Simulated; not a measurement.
# OH2, r2SCAN: a self-consistent calculation at fixed positions

Program: an electronic-structure code (development build), plane waves with its own PAW datasets. The system is an isolated atom, molecule or cluster in a periodic box.

## Input

Lengths are in Å, energies in eV and positions fractional. Keys for the starting density, mixing and convergence are left out.

```yaml
crystal:
  lattice:
    - [7.83966, 0.0, 0.0]
    - [0.0, 8.641424, 0.0]
    - [0.0, 0.0, 7.472773]
  atoms:
    - { symbol: O, position: [0.547932054, 0.508583422, 0.525737109] }
    - { symbol: H, position: [0.509579167, 0.410124404, 0.474262891] }
    - { symbol: H, position: [0.452067946, 0.589875596, 0.521276301] }
kpoints:
  mp_grid: { grid: [1, 1, 1], shift: [0.0, 0.0, 0.0] }
magnetization:
  spin_polarized: false
scf:
  occupations: { method: methfessel_paxton, width: 0.046 }
  lower_state_search: "off"
hamiltonian:
  pseudopotentials: { kind: paw }
  xc: r2scan
basis:
  ecutwfc: 500
```

## Result

- Free energy: -600.2146 eV per cell, -200.0715 eV per atom (its zero depends on the PAW datasets)
- Energy extrapolated to zero smearing: -600.2146 eV per cell
- Valence electrons: 8
- k-points at the start of the run: 1
- Spin: not polarised

Electrons near each atom are the smooth valence density's integral over a sphere (radii in Å: O 0.95, H 0.66). The spheres may overlap, only waves up to 11 Å⁻¹ are summed, and the values aren't ionic charges.

| Atom | Electrons |
|---|---|
| O 1 | 5.91 |
| H 2 | 1.01 |
| H 3 | 0.90 |

Long-wave Fourier components of the smooth valence density, as its integral over the cell times exp(-iG·r), in electrons:

| h k l | d, Å | Re | Im |
|---|---|---|---|
| 0 1 0 | 8.641 | -7.46 | 0.34 |
| 1 0 0 | 7.840 | -7.23 | 1.71 |
| 0 0 1 | 7.473 | -7.38 | 0.98 |
| 1 1 0 | 5.806 | 6.73 | -1.94 |
| 1 -1 0 | 5.806 | 6.75 | -1.35 |
| 0 1 1 | 5.652 | 6.77 | -1.26 |
| 0 1 -1 | 5.652 | 6.99 | 0.62 |
| 1 0 1 | 5.409 | 6.44 | -2.46 |
| 1 0 -1 | 5.409 | 6.92 | -0.69 |
| 1 1 1 | 4.585 | -5.89 | 2.64 |
| 1 1 -1 | 4.585 | -6.56 | 0.95 |
| 1 -1 1 | 4.585 | -6.11 | 2.10 |
| 1 -1 -1 | 4.585 | -6.37 | 0.40 |
| 0 2 0 | 4.321 | 6.07 | -0.60 |

This state isn't known to be the ground state.
